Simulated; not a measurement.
# Cu6Ge2Te8, a composed functional: a self-consistent calculation at fixed positions

Program: an electronic-structure code (development build), plane waves with its own PAW datasets. The cell is a known structure type with other elements put in, then strained and with its atoms displaced. It was generated, and needn't be a real material.

## Input

Lengths are in Å, energies in eV and positions fractional. Keys for the starting density, mixing and convergence are left out.

```yaml
crystal:
  lattice:
    - [8.174988, -0.234444, 0.181082]
    - [-0.202888, 7.219948, -0.24265]
    - [0.150122, -0.23245, 6.817247]
  atoms:
    - { symbol: Cu, position: [0.006171, 0.195298, 0.492308] }
    - { symbol: Cu, position: [0.509739, 0.831582, 0.003481] }
    - { symbol: Cu, position: [0.235431, 0.337499, 0.960704] }
    - { symbol: Cu, position: [0.268856, 0.657678, 0.479425] }
    - { symbol: Cu, position: [0.755556, 0.363533, 0.001573] }
    - { symbol: Cu, position: [0.758385, 0.678216, 0.485642] }
    - { symbol: Ge, position: [0.99229, 0.841455, 0.026592] }
    - { symbol: Ge, position: [0.497386, 0.197357, 0.532662] }
    - { symbol: Te, position: [0.012722, 0.827222, 0.389019] }
    - { symbol: Te, position: [0.493564, 0.170145, 0.853176] }
    - { symbol: Te, position: [0.983325, 0.164274, 0.908254] }
    - { symbol: Te, position: [0.509945, 0.863536, 0.349814] }
    - { symbol: Te, position: [0.245323, 0.331911, 0.399885] }
    - { symbol: Te, position: [0.232661, 0.643585, 0.880654] }
    - { symbol: Te, position: [0.765723, 0.331415, 0.336941] }
    - { symbol: Te, position: [0.746524, 0.693512, 0.847467] }
kpoints:
  mp_grid: { grid: [3, 3, 3], shift: [0.0, 0.5, 0.0] }
magnetization:
  spin_polarized: false
scf:
  occupations: { method: fermi_dirac }
  lower_state_search: "off"
hamiltonian:
  pseudopotentials: { kind: paw }
  xc: { exchange: r2scan, correlation: pbe }
basis:
  ecutwfc: 500
```

## Result

- Free energy: -104342.0520 eV per cell, -6521.3783 eV per atom (its zero depends on the PAW datasets)
- Energy extrapolated to zero smearing: -104341.9430 eV per cell
- Valence electrons: 270
- k-points at the start of the run: 14
- Spin: not polarised

Electrons near each atom are the smooth valence density's integral over a sphere (radii in Å: Cu 1.40, Ge 1.40, Te 1.40). The spheres may overlap, only waves up to 11 Å⁻¹ are summed, and the values aren't ionic charges.

| Atom | Electrons |
|---|---|
| Cu 1 | 18.69 |
| Cu 2 | 18.70 |
| Cu 3 | 18.79 |
| Cu 4 | 18.60 |
| Cu 5 | 18.73 |
| Cu 6 | 18.67 |
| Ge 7 | 13.08 |
| Ge 8 | 13.28 |
| Te 9 | 14.27 |
| Te 10 | 14.41 |
| Te 11 | 14.28 |
| Te 12 | 14.25 |
| Te 13 | 14.37 |
| Te 14 | 14.24 |
| Te 15 | 14.25 |
| Te 16 | 14.31 |

Long-wave Fourier components of the smooth valence density, as its integral over the cell times exp(-iG·r), in electrons:

| h k l | d, Å | Re | Im |
|---|---|---|---|
| 1 0 0 | 8.160 | 4.16 | 1.66 |
| 0 1 0 | 7.199 | -10.5 | -1.96 |
| 0 0 1 | 6.801 | 0.72 | -1.26 |
| 1 -1 0 | 5.551 | 1.90 | 15.4 |
| 1 0 1 | 5.334 | -1.87 | -0.16 |
| 1 1 0 | 5.258 | -10.3 | -6.93 |
| 1 0 -1 | 5.121 | -12.1 | 11.8 |
| 0 1 -1 | 5.115 | -5.67 | -2.98 |
| 0 1 1 | 4.789 | 9.15 | -9.09 |
| 1 -1 1 | 4.477 | -5.63 | 12.0 |
| 1 1 -1 | 4.204 | 10.4 | 3.95 |
| 1 -1 -1 | 4.143 | -8.66 | -5.61 |
| 1 1 1 | 4.117 | -11.7 | -15.5 |
| 2 0 0 | 4.080 | -9.91 | 0.50 |

This state isn't known to be the ground state.
